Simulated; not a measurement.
# La3Au3In3, a composed functional: a self-consistent calculation at fixed positions

Program: an electronic-structure code (development build), plane waves with its own PAW datasets. The cell is a known structure type with other elements put in, then strained and with its atoms displaced. It was generated, and needn't be a real material.

## Input

Lengths are in Å, energies in eV and positions fractional. Keys for the starting density, mixing and convergence are left out.

```yaml
crystal:
  lattice:
    - [3.946346, 6.653175, 0.041259]
    - [-4.034886, 6.704294, 0.098777]
    - [-0.029723, 0.04178, 3.908237]
  atoms:
    - { symbol: La, position: [0.589621, 0.417466, 0.024114] }
    - { symbol: La, position: [0.390624, 0.007602, 0.995785] }
    - { symbol: La, position: [0.997846, 0.588747, 0.01269] }
    - { symbol: Au, position: [0.993594, 0.007203, 0.994426] }
    - { symbol: In, position: [0.254221, 0.730095, 0.494572] }
    - { symbol: In, position: [0.753765, 0.973894, 0.508465] }
    - { symbol: In, position: [0.011556, 0.253681, 0.490314] }
    - { symbol: Au, position: [0.327721, 0.343424, 0.510112] }
    - { symbol: Au, position: [0.657303, 0.665414, 0.50305] }
kpoints:
  mp_grid: { grid: [3, 3, 5], shift: [0.5, 0.5, 0.0] }
magnetization:
  spin_polarized: false
scf:
  occupations: { method: fermi_dirac, width: 0.1356 }
  lower_state_search: "off"
hamiltonian:
  pseudopotentials: { kind: paw }
  xc: { exchange: { rpw86: 0.44, rpbe: 0.56 }, correlation: pbe }
basis:
  ecutwfc: 420
```

## Result

- Free energy: -75294.7841 eV per cell, -8366.0871 eV per atom (its zero depends on the PAW datasets)
- Energy extrapolated to zero smearing: -75294.6671 eV per cell
- Valence electrons: 129
- k-points at the start of the run: 23
- Spin: not polarised

Electrons near each atom are the smooth valence density's integral over a sphere (radii in Å: La 1.40, Au 1.40, In 1.40). The spheres may overlap, only waves up to 11 Å⁻¹ are summed, and the values aren't ionic charges.

| Atom | Electrons |
|---|---|
| La 1 | 8.31 |
| La 2 | 8.30 |
| La 3 | 8.32 |
| Au 4 | 18.00 |
| In 5 | 11.62 |
| In 6 | 11.59 |
| In 7 | 11.64 |
| Au 8 | 18.02 |
| Au 9 | 18.01 |

Long-wave Fourier components of the smooth valence density, as its integral over the cell times exp(-iG·r), in electrons:

| h k l | d, Å | Re | Im |
|---|---|---|---|
| 0 1 0 | 6.889 | 2.26 | 1.41 |
| 1 0 0 | 6.812 | 5.65 | -1.74 |
| 1 1 0 | 6.677 | 4.38 | -0.39 |
| 1 -1 0 | 3.990 | 29.2 | 10.8 |
| 1 2 0 | 3.909 | 21.0 | 6.86 |
| 0 0 1 | 3.907 | -24.4 | 0.08 |
| 2 1 0 | 3.866 | 23.8 | -5.13 |
| 0 2 0 | 3.445 | 2.56 | -0.21 |
| 0 1 1 | 3.433 | 16.4 | -0.86 |
| 2 0 0 | 3.406 | -0.03 | 0.01 |
| 1 1 1 | 3.404 | 14.1 | -2.06 |
| 1 0 -1 | 3.392 | 14.6 | 1.70 |
| 1 0 1 | 3.387 | 15.0 | 0.84 |
| 0 1 -1 | 3.365 | 16.1 | -3.77 |

This state isn't known to be the ground state.
